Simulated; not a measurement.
# GeRb2F6, PBE: a self-consistent calculation at fixed positions

Program: an electronic-structure code (development build), plane waves with its own PAW datasets. The cell is a known structure type with other elements put in, at an estimated volume. It was generated, and needn't be a real material.

## Input

Lengths are in Å, energies in eV and positions fractional. Keys for the starting density, mixing and convergence are left out.

```yaml
crystal:
  lattice:
    - [0.0, 4.48017, 4.48017]
    - [4.48017, 0.0, 4.48017]
    - [4.48017, 4.48017, 0.0]
  atoms:
    - { symbol: Ge, position: [0.0, 0.0, 0.0] }
    - { symbol: Rb, position: [0.25, 0.25, 0.25] }
    - { symbol: Rb, position: [0.75, 0.75, 0.75] }
    - { symbol: F, position: [0.8, 0.2, 0.2] }
    - { symbol: F, position: [0.2, 0.8, 0.2] }
    - { symbol: F, position: [0.2, 0.8, 0.8] }
    - { symbol: F, position: [0.8, 0.2, 0.8] }
    - { symbol: F, position: [0.2, 0.2, 0.8] }
    - { symbol: F, position: [0.8, 0.8, 0.2] }
kpoints:
  mp_grid: { grid: [4, 4, 4], shift: [0.0, 0.0, 0.0] }
magnetization:
  spin_polarized: false
scf:
  occupations: { method: fermi_dirac }
  lower_state_search: "off"
hamiltonian:
  pseudopotentials: { kind: paw }
  xc: pbe
basis:
  ecutwfc: 420
```

## Result

- Free energy: -15687.8292 eV per cell, -1743.0921 eV per atom (its zero depends on the PAW datasets)
- Energy extrapolated to zero smearing: -15687.8292 eV per cell
- Valence electrons: 74
- k-points at the start of the run: 8
- Spin: not polarised

Electrons near each atom are the smooth valence density's integral over a sphere (radii in Å: Ge 1.40, Rb 1.40, F 0.96). The spheres may overlap, only waves up to 11 Å⁻¹ are summed, and the values aren't ionic charges.

| Atom | Electrons |
|---|---|
| Ge 1 | 15.50 |
| Rb 2 | 7.39 |
| Rb 3 | 7.39 |
| F 4 | 6.75 |
| F 5 | 6.75 |
| F 6 | 6.75 |
| F 7 | 6.75 |
| F 8 | 6.75 |
| F 9 | 6.75 |

Long-wave Fourier components of the smooth valence density, as its integral over the cell times exp(-iG·r), in electrons:

| h k l | d, Å | Re | Im |
|---|---|---|---|
| 0 0 1 | 5.173 | 23.8 | 0.00 |
| 0 1 0 | 5.173 | 23.8 | 0.00 |
| 1 0 0 | 5.173 | 23.8 | 0.00 |
| 1 1 1 | 5.173 | 23.8 | 0.00 |
| 0 1 1 | 4.480 | 14.3 | 0.00 |
| 1 0 1 | 4.480 | 14.3 | 0.00 |
| 1 1 0 | 4.480 | 14.3 | 0.00 |
| 0 1 -1 | 3.168 | 11.6 | 0.00 |
| 1 0 -1 | 3.168 | 11.6 | 0.00 |
| 1 1 2 | 3.168 | 11.6 | 0.00 |
| 1 -1 0 | 3.168 | 11.6 | 0.00 |
| 1 2 1 | 3.168 | 11.6 | 0.00 |
| 2 1 1 | 3.168 | 11.6 | 0.00 |
| 1 1 -1 | 2.702 | 6.91 | 0.00 |

This state isn't known to be the ground state.
